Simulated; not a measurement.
# NiF6Pt, r2SCAN: a self-consistent calculation at fixed positions

Program: an electronic-structure code (development build), plane waves with its own PAW datasets. The cell is disordered. It was generated, and needn't be a real material.

## Input

Lengths are in Å, energies in eV and positions fractional. Keys for the starting density, mixing and convergence are left out.

```yaml
crystal:
  lattice:
    - [4.7528, 0.529248, 0.458979]
    - [1.211359, 4.592962, -0.278952]
    - [0.301969, 1.365727, 4.6687]
  atoms:
    - { symbol: Ni, position: [0.664496, 0.739821, 0.248773] }
    - { symbol: F, position: [0.19094, 0.330714, 0.221885] }
    - { symbol: F, position: [0.018533, 0.00095, 0.336918] }
    - { symbol: F, position: [0.598715, 0.230339, 0.423288] }
    - { symbol: F, position: [0.328436, 0.928086, 0.66881] }
    - { symbol: F, position: [0.224635, 0.738063, 0.060235] }
    - { symbol: F, position: [0.744253, 0.217076, 0.975869] }
    - { symbol: Pt, position: [0.104224, 0.50038, 0.699584] }
kpoints:
  mp_grid: { grid: [4, 4, 4], shift: [0.0, 0.5, 0.5] }
magnetization:
  spin_polarized: false
scf:
  occupations: { method: fermi_dirac }
  lower_state_search: "off"
hamiltonian:
  pseudopotentials: { kind: paw }
  xc: r2scan
basis:
  ecutwfc: 500
```

## Result

- Free energy: -23220.4867 eV per cell, -2902.5608 eV per atom (its zero depends on the PAW datasets)
- Energy extrapolated to zero smearing: -23220.2439 eV per cell
- Valence electrons: 78
- k-points at the start of the run: 32
- Spin: not polarised

Electrons near each atom are the smooth valence density's integral over a sphere (radii in Å: Ni 1.38, F 0.96, Pt 1.40). The spheres may overlap, only waves up to 11 Å⁻¹ are summed, and the values aren't ionic charges.

| Atom | Electrons |
|---|---|
| Ni 1 | 16.53 |
| F 2 | 6.52 |
| F 3 | 6.48 |
| F 4 | 6.51 |
| F 5 | 6.54 |
| F 6 | 6.51 |
| F 7 | 6.54 |
| Pt 8 | 16.18 |

Long-wave Fourier components of the smooth valence density, as its integral over the cell times exp(-iG·r), in electrons:

| h k l | d, Å | Re | Im |
|---|---|---|---|
| 0 0 1 | 4.713 | -3.02 | -12.3 |
| 1 0 0 | 4.467 | 4.26 | -3.44 |
| 0 1 0 | 4.380 | -4.34 | 6.36 |
| 1 1 0 | 3.805 | -7.92 | 1.71 |
| 0 1 1 | 3.542 | 5.22 | -5.44 |
| 1 0 1 | 3.441 | 16.7 | 10.5 |
| 1 1 1 | 3.410 | 0.27 | -0.05 |
| 1 0 -1 | 3.074 | -14.7 | -6.48 |
| 0 1 -1 | 2.954 | -9.07 | 9.41 |
| 1 -1 0 | 2.718 | -5.75 | 8.73 |
| 1 1 -1 | 2.652 | 12.2 | -2.20 |
| 1 -1 -1 | 2.399 | -8.05 | 29.0 |
| 0 0 2 | 2.356 | -17.0 | -4.66 |
| 2 1 0 | 2.317 | 4.37 | 6.80 |

This state isn't known to be the ground state.
